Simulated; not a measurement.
# Na10S2Co2O4, PBE: a self-consistent calculation at fixed positions

Program: an electronic-structure code (development build), plane waves with its own PAW datasets. The cell is a slab in vacuum. It was generated, and needn't be a real material.

## Input

Lengths are in Å, energies in eV and positions fractional. Keys for the starting density, mixing and convergence are left out.

```yaml
crystal:
  lattice:
    - [4.521748, 0.0, 0.0]
    - [-0.025253, -7.972852, 0.0]
    - [0.0, 0.0, 23.83872766]
  atoms:
    - { symbol: Na, position: [0.010265, 0.499239, 0.36186595] }
    - { symbol: Na, position: [0.013056, 0.494284, 0.54808132] }
    - { symbol: S, position: [0.512688, 0.489198, 0.45193291] }
    - { symbol: S, position: [0.493558, 0.490109, 0.64343735] }
    - { symbol: Na, position: [0.9963, 0.256235, 0.45542001] }
    - { symbol: Na, position: [0.999929, 0.259581, 0.64247046] }
    - { symbol: Na, position: [0.490832, 0.262333, 0.35907463] }
    - { symbol: Na, position: [0.498543, 0.260527, 0.54608912] }
    - { symbol: Na, position: [0.010993, 0.74915, 0.44899179] }
    - { symbol: Na, position: [0.996677, 0.743415, 0.64050447] }
    - { symbol: Na, position: [0.49839, 0.745585, 0.35935623] }
    - { symbol: Na, position: [0.506219, 0.747927, 0.54830301] }
    - { symbol: Co, position: [0.979491, 0.007658, 0.35764788] }
    - { symbol: Co, position: [0.981432, 0.997946, 0.54525629] }
    - { symbol: O, position: [0.984011, 0.21969, 0.35656265] }
    - { symbol: O, position: [0.996668, 0.219819, 0.54496495] }
    - { symbol: O, position: [0.985788, 0.785052, 0.35843203] }
    - { symbol: O, position: [0.004347, 0.785555, 0.5464224] }
kpoints:
  mp_grid: { grid: [4, 3, 1], shift: [0.0, 0.5, 0.0] }
magnetization:
  spin_polarized: false
scf:
  occupations: { method: gaussian, width: 0.1547 }
  lower_state_search: "off"
hamiltonian:
  pseudopotentials: { kind: paw }
  xc: pbe
efield:
  axis: 3
  dipole_correction: true
basis:
  ecutwfc: 420
```

## Result

- Free energy: -29195.7398 eV per cell, -1621.9855 eV per atom (its zero depends on the PAW datasets)
- Energy extrapolated to zero smearing: -29195.5702 eV per cell
- Valence electrons: 160
- k-points at the start of the run: 7
- Spin: not polarised

Electrons near each atom are the smooth valence density's integral over a sphere (radii in Å: Na 1.40, S 1.32, Co 1.39, O 0.95). The spheres may overlap, only waves up to 11 Å⁻¹ are summed, and the values aren't ionic charges.

| Atom | Electrons |
|---|---|
| Na 1 | 8.39 |
| Na 2 | 8.42 |
| S 3 | 5.27 |
| S 4 | 5.20 |
| Na 5 | 8.47 |
| Na 6 | 8.27 |
| Na 7 | 8.39 |
| Na 8 | 8.43 |
| Na 9 | 8.43 |
| Na 10 | 8.28 |
| Na 11 | 8.38 |
| Na 12 | 8.40 |
| Co 13 | 17.50 |
| Co 14 | 17.55 |
| O 15 | 5.70 |
| O 16 | 5.70 |
| O 17 | 5.66 |
| O 18 | 5.73 |

Long-wave Fourier components of the smooth valence density, as its integral over the cell times exp(-iG·r), in electrons:

| h k l | d, Å | Re | Im |
|---|---|---|---|
| 0 0 1 | 23.839 | -126 | -15.7 |
| 0 0 2 | 11.919 | 48.9 | 13.8 |
| 0 1 0 | 7.973 | 6.55 | -1.69 |
| 0 0 3 | 7.946 | 19.1 | 8.85 |
| 0 1 1 | 7.561 | -5.56 | -7.28 |
| 0 1 -1 | 7.561 | -5.04 | 9.72 |
| 0 1 2 | 6.627 | 2.74 | 6.69 |
| 0 1 -2 | 6.627 | 2.10 | -7.40 |
| 0 0 4 | 5.960 | -38.7 | -38.9 |
| 0 1 3 | 5.628 | -0.16 | 5.38 |
| 0 1 -3 | 5.628 | 0.10 | -4.99 |
| 0 1 4 | 4.774 | -0.33 | -20.7 |
| 0 1 -4 | 4.774 | -0.02 | 18.3 |
| 0 0 5 | 4.768 | 11.9 | 56.7 |

This state isn't known to be the ground state.
